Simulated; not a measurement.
# NiCr2S4, PBE: a self-consistent calculation at fixed positions

Program: an electronic-structure code (development build), plane waves with its own PAW datasets. The cell is strained, with displaced atoms. It was generated, and needn't be a real material.

## Input

Lengths are in Å, energies in eV and positions fractional. Keys for the starting density, mixing and convergence are left out.

```yaml
crystal:
  lattice:
    - [0.006757, 3.436457, 0.016852]
    - [5.927156, 0.011735, 0.016591]
    - [-2.873905, 1.685121, -5.62169]
  atoms:
    - { symbol: Ni, position: [0.543553, 0.562993, 0.044247], spin: 2.0 }
    - { symbol: Cr, position: [0.31803, 0.744875, 0.510503], spin: 3.0 }
    - { symbol: Cr, position: [0.742971, 0.238151, 0.500306], spin: 3.0 }
    - { symbol: S, position: [0.881934, 0.464139, 0.223541] }
    - { symbol: S, position: [0.192739, 0.498296, 0.740336] }
    - { symbol: S, position: [0.315113, 0.954278, 0.248348] }
    - { symbol: S, position: [0.695952, 0.069835, 0.755139] }
kpoints:
  mp_grid: { grid: [6, 4, 3], shift: [0.0, 0.5, 0.5] }
magnetization:
  spin_polarized: true
scf:
  occupations: { method: fermi_dirac, width: 0.05 }
hamiltonian:
  pseudopotentials: { kind: paw }
  xc: pbe
basis:
  ecutwfc: 420
```

## Result

- Free energy: -16206.0639 eV per cell, -2315.1520 eV per atom (its zero depends on the PAW datasets)
- Energy extrapolated to zero smearing: -16206.0486 eV per cell
- Valence electrons: 70
- k-points at the start of the run: 36
- Spin: collinear
- Total spin moment of the cell: about 4.1 μB

Electrons near each atom are the smooth valence density's integral over a sphere (radii in Å: Ni 1.38, Cr 1.40, S 1.32). The spheres may overlap, only waves up to 11 Å⁻¹ are summed, and the values aren't ionic charges. The spin moments are the program's own, from other spheres that don't overlap.

| Atom | Electrons | Spin moment, μB |
|---|---|---|
| Ni 1 | 18.03 | -0.72 |
| Cr 2 | 13.27 | 2.56 |
| Cr 3 | 13.62 | 2.26 |
| S 4 | 5.53 | -0.14 |
| S 5 | 5.51 | -0.12 |
| S 6 | 5.50 | -0.13 |
| S 7 | 5.35 | -0.16 |

Long-wave Fourier components of the smooth valence density, as the integral over the cell of the density times exp(-iG·r), in electrons:

| h k l | d, Å | Re | Im |
|---|---|---|---|
| 0 0 1 | 5.622 | -7.91 | -3.64 |
| 0 1 0 | 5.270 | -14.8 | 4.55 |
| 0 1 -1 | 5.216 | -18.3 | 2.12 |
| 1 0 0 | 3.295 | -17.1 | 4.01 |
| 1 0 1 | 3.277 | -7.39 | 5.86 |
| 0 1 1 | 3.186 | -10.6 | 8.33 |
| 0 1 -2 | 3.150 | -14.1 | -2.71 |
| 1 1 0 | 2.978 | 26.0 | -10.6 |
| 1 -1 1 | 2.967 | 22.8 | -6.23 |
| 0 2 -1 | 2.963 | 26.0 | -3.65 |
| 0 0 2 | 2.811 | 19.9 | -9.20 |
| 1 -1 0 | 2.640 | -8.59 | 6.39 |
| 0 2 0 | 2.635 | -1.20 | -10.4 |
| 1 1 -1 | 2.634 | 2.61 | -4.32 |

This state isn't known to be the ground state.
